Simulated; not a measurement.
# La6Se8, r2SCAN: a self-consistent calculation at fixed positions

Program: an electronic-structure code (development build), plane waves with its own PAW datasets. The cell is a known structure type with other elements put in, at an estimated volume. It was generated, and needn't be a real material.

## Input

Lengths are in Å, energies in eV and positions fractional. Keys for the starting density, mixing and convergence are left out.

```yaml
crystal:
  lattice:
    - [-4.41331, 4.41331, 4.41331]
    - [4.41331, -4.41331, 4.41331]
    - [4.41331, 4.41331, -4.41331]
  atoms:
    - { symbol: La, position: [0.25, 0.625, 0.375] }
    - { symbol: La, position: [0.375, 0.25, 0.625] }
    - { symbol: La, position: [0.75, 0.875, 0.125] }
    - { symbol: La, position: [0.125, 0.75, 0.875] }
    - { symbol: La, position: [0.625, 0.375, 0.25] }
    - { symbol: La, position: [0.875, 0.125, 0.75] }
    - { symbol: Se, position: [0.166, 0.166, 0.166] }
    - { symbol: Se, position: [0.834, 0.5, 0.0] }
    - { symbol: Se, position: [0.5, 0.0, 0.334] }
    - { symbol: Se, position: [0.0, 0.834, 0.5] }
    - { symbol: Se, position: [0.334, 0.5, 0.0] }
    - { symbol: Se, position: [0.666, 0.666, 0.666] }
    - { symbol: Se, position: [0.0, 0.334, 0.5] }
    - { symbol: Se, position: [0.5, 0.0, 0.834] }
kpoints:
  mp_grid: { grid: [3, 3, 3], shift: [0.0, 0.0, 0.0] }
magnetization:
  spin_polarized: false
scf:
  occupations: { method: fermi_dirac, width: 0.0145 }
  lower_state_search: "off"
hamiltonian:
  pseudopotentials: { kind: paw }
  xc: r2scan
basis:
  ecutwfc: 500
```

## Result

- Free energy: -81444.4257 eV per cell, -5817.4590 eV per atom (its zero depends on the PAW datasets)
- Energy extrapolated to zero smearing: -81444.4228 eV per cell
- Valence electrons: 194
- k-points at the start of the run: 4
- Spin: not polarised

Electrons near each atom are the smooth valence density's integral over a sphere (radii in Å: La 1.40, Se 1.40). The spheres may overlap, only waves up to 11 Å⁻¹ are summed, and the values aren't ionic charges.

| Atom | Electrons |
|---|---|
| La 1 | 8.23 |
| La 2 | 8.23 |
| La 3 | 8.23 |
| La 4 | 8.23 |
| La 5 | 8.23 |
| La 6 | 8.23 |
| Se 7 | 15.26 |
| Se 8 | 15.26 |
| Se 9 | 15.26 |
| Se 10 | 15.26 |
| Se 11 | 15.26 |
| Se 12 | 15.26 |
| Se 13 | 15.26 |
| Se 14 | 15.26 |

Long-wave Fourier components of the smooth valence density, as its integral over the cell times exp(-iG·r), in electrons:

| h k l | d, Å | Re | Im |
|---|---|---|---|
| 1 0 1 | 3.603 | -25.9 | -6.44 |
| 0 1 -2 | 3.603 | -25.9 | -6.44 |
| 0 2 -1 | 3.603 | 25.9 | -6.44 |
| 1 1 0 | 3.603 | -25.9 | -6.44 |
| 2 0 -1 | 3.603 | -25.9 | 6.44 |
| 0 1 1 | 3.603 | -25.9 | -6.44 |
| 1 0 -2 | 3.603 | 25.9 | 6.44 |
| 1 1 -2 | 3.603 | 25.9 | 6.44 |
| 1 -2 0 | 3.603 | -25.9 | -6.44 |
| 1 -2 1 | 3.603 | 25.9 | 6.44 |
| 2 -1 0 | 3.603 | 25.9 | -6.44 |
| 2 -1 -1 | 3.603 | 25.9 | -6.44 |
| 0 2 -2 | 3.121 | 14.3 | 0.00 |
| 2 0 0 | 3.121 | 14.3 | 0.00 |

This state isn't known to be the ground state.
